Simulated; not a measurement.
# Si2Se2Hf2, PBE: a self-consistent calculation at fixed positions

Program: an electronic-structure code (development build), plane waves with its own PAW datasets. The cell is a known structure type with other elements put in, at an estimated volume. It was generated, and needn't be a real material.

## Input

Lengths are in Å, energies in eV and positions fractional. Keys for the starting density, mixing and convergence are left out.

```yaml
crystal:
  lattice:
    - [3.582402, 0.0, 0.0]
    - [0.0, 3.582402, 0.0]
    - [0.0, 0.0, 8.141822]
  atoms:
    - { symbol: Si, position: [0.0, 0.0, 0.0] }
    - { symbol: Si, position: [0.5, 0.5, 0.0] }
    - { symbol: Se, position: [0.0, 0.5, 0.615] }
    - { symbol: Se, position: [0.5, 0.0, 0.385] }
    - { symbol: Hf, position: [0.0, 0.5, 0.269] }
    - { symbol: Hf, position: [0.5, 0.0, 0.731] }
kpoints:
  mp_grid: { grid: [5, 5, 3], shift: [0.5, 0.5, 0.5] }
magnetization:
  spin_polarized: false
scf:
  occupations: { method: fermi_dirac, width: 0.0303 }
  lower_state_search: "off"
hamiltonian:
  pseudopotentials: { kind: paw }
  xc: pbe
basis:
  ecutwfc: 420
```

## Result

- Free energy: -43658.1420 eV per cell, -7276.3570 eV per atom (its zero depends on the PAW datasets)
- Energy extrapolated to zero smearing: -43658.1412 eV per cell
- Valence electrons: 92
- k-points at the start of the run: 12
- Spin: not polarised

Electrons near each atom are the smooth valence density's integral over a sphere (radii in Å: Si 1.40, Se 1.40, Hf 1.40). The spheres may overlap, only waves up to 11 Å⁻¹ are summed, and the values aren't ionic charges.

| Atom | Electrons |
|---|---|
| Si 1 | 3.55 |
| Si 2 | 3.55 |
| Se 3 | 15.35 |
| Se 4 | 15.35 |
| Hf 5 | 24.08 |
| Hf 6 | 24.08 |

Long-wave Fourier components of the smooth valence density, as its integral over the cell times exp(-iG·r), in electrons:

| h k l | d, Å | Re | Im |
|---|---|---|---|
| 0 0 1 | 8.142 | -21.6 | 0.00 |
| 0 0 2 | 4.071 | -32.5 | 0.00 |
| 0 1 1 | 3.279 | 0.00 | 21.3 |
| 0 1 -1 | 3.279 | 0.00 | -21.3 |
| 1 0 1 | 3.279 | 0.00 | -21.3 |
| 1 0 -1 | 3.279 | 0.00 | 21.3 |
| 0 0 3 | 2.714 | 24.1 | 0.00 |
| 0 1 2 | 2.689 | 0.00 | 12.5 |
| 0 1 -2 | 2.689 | 0.00 | -12.5 |
| 1 0 2 | 2.689 | 0.00 | -12.5 |
| 1 0 -2 | 2.689 | 0.00 | 12.5 |
| 1 1 0 | 2.533 | -48.8 | 0.00 |
| 1 -1 0 | 2.533 | -48.8 | 0.00 |
| 1 1 1 | 2.419 | 18.4 | 0.00 |

This state isn't known to be the ground state.
